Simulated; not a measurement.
# Ba4Y4Ag4Te12, r2SCAN: a self-consistent calculation at fixed positions

Program: an electronic-structure code (development build), plane waves with its own PAW datasets. The cell is strained, with displaced atoms. It was generated, and needn't be a real material.

## Input

Lengths are in Å, energies in eV and positions fractional. Keys for the starting density, mixing and convergence are left out.

```yaml
crystal:
  lattice:
    - [8.807017, -0.108364, 0.054173]
    - [2.291644, -7.554346, -0.097847]
    - [4.334929, -0.224176, -12.363896]
  atoms:
    - { symbol: Ba, position: [0.025399, 0.47246, 0.769795] }
    - { symbol: Ba, position: [0.516681, 0.458545, 0.763497] }
    - { symbol: Ba, position: [0.518121, 0.507783, 0.228085] }
    - { symbol: Ba, position: [0.000753, 0.532729, 0.227023] }
    - { symbol: "Y", position: [0.012522, 0.976272, 0.993126] }
    - { symbol: "Y", position: [0.509602, 0.014981, 0.99398] }
    - { symbol: "Y", position: [0.243193, 0.030327, 0.493585] }
    - { symbol: "Y", position: [0.739628, 0.999709, 0.513472] }
    - { symbol: Ag, position: [0.343173, 0.102874, 0.75571] }
    - { symbol: Ag, position: [0.852434, 0.063323, 0.753711] }
    - { symbol: Ag, position: [0.121534, 0.983703, 0.237494] }
    - { symbol: Ag, position: [0.635387, 0.936761, 0.236149] }
    - { symbol: Te, position: [0.188032, 0.302977, 0.944524] }
    - { symbol: Te, position: [0.696838, 0.23897, 0.942409] }
    - { symbol: Te, position: [0.08599, 0.721138, 0.458273] }
    - { symbol: Te, position: [0.582232, 0.723371, 0.455399] }
    - { symbol: Te, position: [0.301145, 0.711736, 0.062106] }
    - { symbol: Te, position: [0.819948, 0.70443, 0.039168] }
    - { symbol: Te, position: [0.38405, 0.310706, 0.559164] }
    - { symbol: Te, position: [0.875565, 0.305935, 0.544179] }
    - { symbol: Te, position: [0.165578, 0.848415, 0.721922] }
    - { symbol: Te, position: [0.662881, 0.85202, 0.749958] }
    - { symbol: Te, position: [0.338526, 0.133884, 0.247221] }
    - { symbol: Te, position: [0.821411, 0.166458, 0.251031] }
kpoints:
  mp_grid: { grid: [3, 3, 2], shift: [0.0, 0.5, 0.0] }
magnetization:
  spin_polarized: false
scf:
  occupations: { method: fermi_dirac, width: 0.1254 }
  lower_state_search: "off"
hamiltonian:
  pseudopotentials: { kind: paw }
  xc: r2scan
basis:
  ecutwfc: 500
```

## Result

- Free energy: -153682.0740 eV per cell, -6403.4198 eV per atom (its zero depends on the PAW datasets)
- Energy extrapolated to zero smearing: -153682.0589 eV per cell
- Valence electrons: 352
- k-points at the start of the run: 10
- Spin: not polarised

Electrons near each atom are the smooth valence density's integral over a sphere (radii in Å: Ba 1.40, Y 1.40, Ag 1.40, Te 1.40). The spheres may overlap, only waves up to 11 Å⁻¹ are summed, and the values aren't ionic charges.

| Atom | Electrons |
|---|---|
| Ba 1 | 7.36 |
| Ba 2 | 7.33 |
| Ba 3 | 7.32 |
| Ba 4 | 7.32 |
| Y 5 | 8.65 |
| Y 6 | 8.77 |
| Y 7 | 8.65 |
| Y 8 | 8.65 |
| Ag 9 | 18.04 |
| Ag 10 | 18.12 |
| Ag 11 | 18.14 |
| Ag 12 | 18.06 |
| Te 13 | 14.24 |
| Te 14 | 14.36 |
| Te 15 | 14.12 |
| Te 16 | 14.13 |
| Te 17 | 14.22 |
| Te 18 | 14.22 |
| Te 19 | 14.17 |
| Te 20 | 14.14 |
| Te 21 | 14.20 |
| Te 22 | 14.22 |
| Te 23 | 14.31 |
| Te 24 | 14.25 |

Long-wave Fourier components of the smooth valence density, as its integral over the cell times exp(-iG·r), in electrons:

| h k l | d, Å | Re | Im |
|---|---|---|---|
| 0 0 1 | 12.386 | 5.16 | 3.95 |
| 1 0 0 | 7.999 | 1.84 | 1.26 |
| 1 0 1 | 7.904 | 2.68 | 1.68 |
| 0 1 0 | 7.523 | 77.1 | -9.99 |
| 0 1 1 | 6.514 | 21.7 | -4.57 |
| 1 1 1 | 6.483 | -17.2 | 5.25 |
| 1 1 0 | 6.451 | -4.73 | 8.33 |
| 0 1 -1 | 6.350 | -16.3 | 1.31 |
| 0 0 2 | 6.193 | -26.8 | -9.78 |
| 1 0 -1 | 5.946 | 0.66 | 1.20 |
| 1 0 2 | 5.830 | -2.82 | 0.82 |
| 1 1 2 | 5.228 | 1.02 | -2.48 |
| 1 1 -1 | 5.177 | 7.28 | 9.08 |
| 0 1 2 | 4.850 | -42.6 | 12.6 |

This state isn't known to be the ground state.
